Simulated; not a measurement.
# Ga4LaBaO8, r2SCAN: a self-consistent calculation at fixed positions

Program: an electronic-structure code (development build), plane waves with its own PAW datasets. The cell is a known structure type with other elements put in, at an estimated volume. It was generated, and needn't be a real material.

## Input

Lengths are in Å, energies in eV and positions fractional. Keys for the starting density, mixing and convergence are left out.

```yaml
crystal:
  lattice:
    - [0.0, 0.0, 5.220668]
    - [4.174461, -4.657431, 2.610334]
    - [4.174461, 4.657431, -2.610334]
  atoms:
    - { symbol: Ga, position: [0.6284, 0.1244, 0.4588] }
    - { symbol: Ga, position: [0.294, 0.8756, 0.5412] }
    - { symbol: Ga, position: [0.6284, 0.5412, 0.8756] }
    - { symbol: Ga, position: [0.294, 0.4588, 0.1244] }
    - { symbol: La, position: [0.9339, 0.5, 0.5] }
    - { symbol: Ba, position: [0.0, 0.0, 0.0] }
    - { symbol: O, position: [0.2746, 0.1245, 0.4633] }
    - { symbol: O, position: [0.9358, 0.8755, 0.5367] }
    - { symbol: O, position: [0.2746, 0.5367, 0.8755] }
    - { symbol: O, position: [0.9358, 0.4633, 0.1245] }
    - { symbol: O, position: [0.4086, 0.6704, 0.3296] }
    - { symbol: O, position: [0.7494, 0.3296, 0.6704] }
    - { symbol: O, position: [0.581, 0.1872, 0.1872] }
    - { symbol: O, position: [0.581, 0.8128, 0.8128] }
kpoints:
  mp_grid: { grid: [4, 3, 3], shift: [0.0, 0.5, 0.5] }
magnetization:
  spin_polarized: false
scf:
  occupations: { method: fermi_dirac }
  lower_state_search: "off"
hamiltonian:
  pseudopotentials: { kind: paw }
  xc: r2scan
basis:
  ecutwfc: 500
```

## Result

- Free energy: -31951.8577 eV per cell, -2282.2755 eV per atom (its zero depends on the PAW datasets)
- Energy extrapolated to zero smearing: -31951.8285 eV per cell
- Valence electrons: 121
- k-points at the start of the run: 14
- Spin: not polarised

Electrons near each atom are the smooth valence density's integral over a sphere (radii in Å: Ga 1.40, La 1.40, Ba 1.40, O 0.95). The spheres may overlap, only waves up to 11 Å⁻¹ are summed, and the values aren't ionic charges.

| Atom | Electrons |
|---|---|
| Ga 1 | 13.27 |
| Ga 2 | 13.27 |
| Ga 3 | 13.27 |
| Ga 4 | 13.27 |
| La 5 | 8.16 |
| Ba 6 | 7.32 |
| O 7 | 5.78 |
| O 8 | 5.78 |
| O 9 | 5.78 |
| O 10 | 5.78 |
| O 11 | 5.80 |
| O 12 | 5.80 |
| O 13 | 5.72 |
| O 14 | 5.72 |

Long-wave Fourier components of the smooth valence density, as its integral over the cell times exp(-iG·r), in electrons:

| h k l | d, Å | Re | Im |
|---|---|---|---|
| 0 0 1 | 6.217 | -10.9 | 0.00 |
| 0 1 0 | 6.217 | -10.9 | 0.00 |
| 0 1 -1 | 4.657 | -15.3 | 0.00 |
| 1 0 0 | 4.554 | -14.3 | -1.09 |
| 1 1 -1 | 4.554 | -14.3 | -1.09 |
| 1 0 -1 | 4.426 | 11.6 | 0.48 |
| 1 1 0 | 4.426 | 11.6 | 0.48 |
| 0 1 1 | 4.175 | -39.2 | 0.00 |
| 1 0 1 | 3.208 | -10.5 | -0.45 |
| 1 1 -2 | 3.208 | -10.5 | -0.45 |
| 1 2 -1 | 3.208 | -10.5 | -0.45 |
| 1 -1 0 | 3.208 | -10.5 | -0.45 |
| 0 0 2 | 3.109 | 20.6 | 0.00 |
| 0 2 0 | 3.109 | 20.6 | 0.00 |

This state isn't known to be the ground state.
